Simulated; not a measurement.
# F2Ba2C2Pd, PBEsol with spin-orbit coupling: a self-consistent calculation at fixed positions

Program: an electronic-structure code (development build), plane waves with its own PAW datasets. The cell is a known structure type with other elements put in, at an estimated volume. It was generated, and needn't be a real material.

## Input

Lengths are in Å, energies in eV and positions fractional. Keys for the starting density, mixing and convergence are left out.

```yaml
crystal:
  lattice:
    - [0.0, 4.15832, 0.0]
    - [4.15832, 0.0, 0.0]
    - [2.07916, 2.07916, -7.054369]
  atoms:
    - { symbol: F, position: [0.75, 0.25, 0.5] }
    - { symbol: F, position: [0.25, 0.75, 0.5] }
    - { symbol: Ba, position: [0.3652, 0.3652, 0.2696] }
    - { symbol: Ba, position: [0.6348, 0.6348, 0.7304] }
    - { symbol: C, position: [0.5, 0.0, 0.0] }
    - { symbol: C, position: [0.0, 0.5, 0.0] }
    - { symbol: Pd, position: [0.0, 0.0, 0.0], spin: 1, spin_axis: [0.27205, 0.27205, -0.92303] }
kpoints:
  mp_grid: { grid: [5, 5, 3], shift: [0.0, 0.0, 0.5] }
magnetization:
  noncollinear: true
  spin_orbit: true
scf:
  occupations: { method: gaussian, width: 0.0988 }
hamiltonian:
  pseudopotentials: { kind: paw_fr }
  xc: pbesol
basis:
  ecutwfc: 420
```

## Result

- Free energy: -20738.6651 eV per cell, -2962.6664 eV per atom (its zero depends on the PAW datasets)
- Energy extrapolated to zero smearing: -20738.6568 eV per cell
- Valence electrons: 60
- k-points at the start of the run: 24
- Spin: spinor wavefunctions
- Total spin moment of the cell: about (0.0, 0.0, 0.0) μB

Electrons near each atom are the smooth valence density's integral over a sphere (radii in Å: F 0.96, Ba 1.40, C 1.06, Pd 1.40). The spheres may overlap, only waves up to 11 Å⁻¹ are summed, and the values aren't ionic charges. The spin moments are the program's own, under a smooth weight round each atom that overlaps its neighbours', so an atom can show some of a neighbour's spin and they needn't add up to the total.

| Atom | Electrons | Spin moment (x, y, z), μB |
|---|---|---|
| F 1 | 6.69 | 0.00, 0.00, 0.00 |
| F 2 | 6.69 | 0.00, 0.00, 0.00 |
| Ba 3 | 7.45 | 0.00, 0.00, 0.00 |
| Ba 4 | 7.45 | 0.00, 0.00, 0.00 |
| C 5 | 3.53 | -0.07, 0.07, 0.00 |
| C 6 | 3.53 | 0.07, -0.07, 0.00 |
| Pd 7 | 17.63 | 0.00, 0.00, 0.00 |

Long-wave Fourier components of the smooth valence density, as its integral over the cell times exp(-iG·r), in electrons:

| h k l | d, Å | Re | Im |
|---|---|---|---|
| 0 0 1 | 7.054 | 8.26 | 0.00 |
| 0 1 0 | 3.989 | 6.81 | 0.00 |
| 0 1 1 | 3.989 | 6.81 | 0.00 |
| 1 0 0 | 3.989 | 6.81 | 0.00 |
| 1 0 1 | 3.989 | 6.81 | 0.00 |
| 0 0 2 | 3.527 | 21.4 | 0.00 |
| 0 1 2 | 3.115 | 18.0 | 0.00 |
| 0 1 -1 | 3.115 | 18.0 | 0.00 |
| 1 0 2 | 3.115 | 18.0 | 0.00 |
| 1 0 -1 | 3.115 | 18.0 | 0.00 |
| 1 1 1 | 2.940 | 2.51 | 0.00 |
| 1 -1 0 | 2.940 | 2.51 | 0.00 |
| 1 1 0 | 2.714 | 16.2 | 0.00 |
| 1 1 2 | 2.714 | 16.2 | 0.00 |

This state isn't known to be the ground state.
